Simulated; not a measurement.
# Tm4InGa4Ni2, PBE: a self-consistent calculation at fixed positions

Program: an electronic-structure code (development build), plane waves with its own PAW datasets. The cell is a known structure type with other elements put in, then strained and with its atoms displaced. It was generated, and needn't be a real material.

## Input

Lengths are in Å, energies in eV and positions fractional. Keys for the starting density, mixing and convergence are left out.

```yaml
crystal:
  lattice:
    - [-0.017294, 4.11085, -0.000971]
    - [7.521453, -2.087019, -0.008037]
    - [2.182463, -0.007616, -6.54885]
  atoms:
    - { symbol: Tm, position: [0.408372, 0.837373, 0.384745] }
    - { symbol: Tm, position: [0.566706, 0.172163, 0.618121] }
    - { symbol: Tm, position: [0.347008, 0.698831, 0.924883] }
    - { symbol: Tm, position: [0.685479, 0.332597, 0.053842] }
    - { symbol: In, position: [0.990559, 0.999681, 0.0181] }
    - { symbol: Ga, position: [0.203486, 0.401826, 0.752225] }
    - { symbol: Ga, position: [0.81121, 0.614421, 0.268715] }
    - { symbol: Ga, position: [0.030561, 0.102059, 0.350112] }
    - { symbol: Ga, position: [0.893159, 0.862589, 0.662024] }
    - { symbol: Ni, position: [0.236935, 0.444015, 0.37796] }
    - { symbol: Ni, position: [0.761654, 0.537309, 0.63429] }
kpoints:
  mp_grid: { grid: [5, 3, 3], shift: [0.0, 0.5, 0.5] }
magnetization:
  spin_polarized: false
scf:
  occupations: { method: fermi_dirac }
  lower_state_search: "off"
hamiltonian:
  pseudopotentials: { kind: paw }
  xc: pbe
basis:
  ecutwfc: 420
```

## Result

- Free energy: -84059.3272 eV per cell, -7641.7570 eV per atom (its zero depends on the PAW datasets)
- Energy extrapolated to zero smearing: -84058.5900 eV per cell
- Valence electrons: 193
- k-points at the start of the run: 23
- Spin: not polarised

Electrons near each atom are the smooth valence density's integral over a sphere (radii in Å: Tm 1.40, In 1.40, Ga 1.40, Ni 1.38). The spheres may overlap, only waves up to 11 Å⁻¹ are summed, and the values aren't ionic charges.

| Atom | Electrons |
|---|---|
| Tm 1 | 21.03 |
| Tm 2 | 20.94 |
| Tm 3 | 21.00 |
| Tm 4 | 20.94 |
| In 5 | 11.63 |
| Ga 6 | 12.42 |
| Ga 7 | 12.31 |
| Ga 8 | 12.36 |
| Ga 9 | 12.42 |
| Ni 10 | 17.66 |
| Ni 11 | 17.84 |

Long-wave Fourier components of the smooth valence density, as its integral over the cell times exp(-iG·r), in electrons:

| h k l | d, Å | Re | Im |
|---|---|---|---|
| 0 1 0 | 7.125 | -18.6 | 2.11 |
| 0 0 1 | 6.546 | -19.3 | 3.03 |
| 0 1 1 | 5.829 | -2.63 | -3.77 |
| 0 1 -1 | 4.202 | -8.12 | 4.89 |
| 1 -1 0 | 3.958 | -10.2 | -0.48 |
| 1 0 0 | 3.941 | -12.3 | 4.04 |
| 0 2 1 | 3.653 | -11.0 | -2.13 |
| 0 2 0 | 3.562 | -1.16 | 8.35 |
| 1 -1 -1 | 3.527 | -12.1 | 2.24 |
| 1 0 1 | 3.516 | -4.46 | -4.23 |
| 0 1 2 | 3.413 | -20.8 | -4.17 |
| 0 0 2 | 3.273 | 6.75 | 4.32 |
| 1 -1 1 | 3.263 | 4.28 | 0.16 |
| 1 0 -1 | 3.252 | 12.0 | 8.21 |

This state isn't known to be the ground state.
